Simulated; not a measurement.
# WPb, revPBE with spin-orbit coupling: a self-consistent calculation at fixed positions

Program: an electronic-structure code (development build), plane waves with its own PAW datasets. The cell is a known structure type with other elements put in, at an estimated volume. It was generated, and needn't be a real material.

## Input

Lengths are in Å, energies in eV and positions fractional. Keys for the starting density, mixing and convergence are left out.

```yaml
crystal:
  lattice:
    - [1.86650653, 3.23288303, 0.0]
    - [-1.86650653, 3.23288303, 0.0]
    - [0.0, 0.0, 3.64379061]
  atoms:
    - { symbol: W, position: [0.0, 0.0, 0.0], spin: 1, spin_axis: [0.0, 0.0, 1.0] }
    - { symbol: Pb, position: [0.66667, 0.66666, 0.5] }
kpoints:
  mp_grid: { grid: [6, 6, 5], shift: [0.0, 0.0, 0.5] }
magnetization:
  noncollinear: true
  spin_orbit: true
scf:
  occupations: { method: gaussian, width: 0.0439 }
hamiltonian:
  pseudopotentials: { kind: paw_fr }
  xc: revpbe
basis:
  ecutwfc: 420
```

## Result

- Free energy: -22371.5134 eV per cell, -11185.7567 eV per atom (its zero depends on the PAW datasets)
- Energy extrapolated to zero smearing: -22371.5133 eV per cell
- Valence electrons: 28
- k-points at the start of the run: 30
- Spin: spinor wavefunctions, with every site's spin moment under 0.01 μB

Electrons near each atom are the smooth valence density's integral over a sphere (radii in Å: W 1.40, Pb 1.40). The spheres may overlap, only waves up to 11 Å⁻¹ are summed, and the values aren't ionic charges.

| Atom | Electrons |
|---|---|
| W 1 | 12.20 |
| Pb 2 | 12.41 |

Long-wave Fourier components of the smooth valence density, as its integral over the cell times exp(-iG·r), in electrons:

| h k l | d, Å | Re | Im |
|---|---|---|---|
| 0 0 1 | 3.644 | -0.14 | 0.00 |
| 0 1 0 | 3.233 | 3.85 | 6.96 |
| 1 0 0 | 3.233 | 3.85 | 6.96 |
| 1 1 0 | 3.233 | 3.85 | -6.96 |
| 0 1 1 | 2.418 | 8.29 | -4.99 |
| 0 1 -1 | 2.418 | 8.29 | -4.99 |
| 1 0 1 | 2.418 | 8.29 | -4.99 |
| 1 0 -1 | 2.418 | 8.29 | -4.99 |
| 1 1 1 | 2.418 | 8.29 | 4.99 |
| 1 1 -1 | 2.418 | 8.29 | 4.99 |
| 1 -1 0 | 1.867 | 7.17 | 0.00 |
| 1 2 0 | 1.867 | 7.17 | 0.00 |
| 2 1 0 | 1.867 | 7.17 | 0.00 |
| 0 0 2 | 1.822 | 6.68 | 0.00 |

This state isn't known to be the ground state.
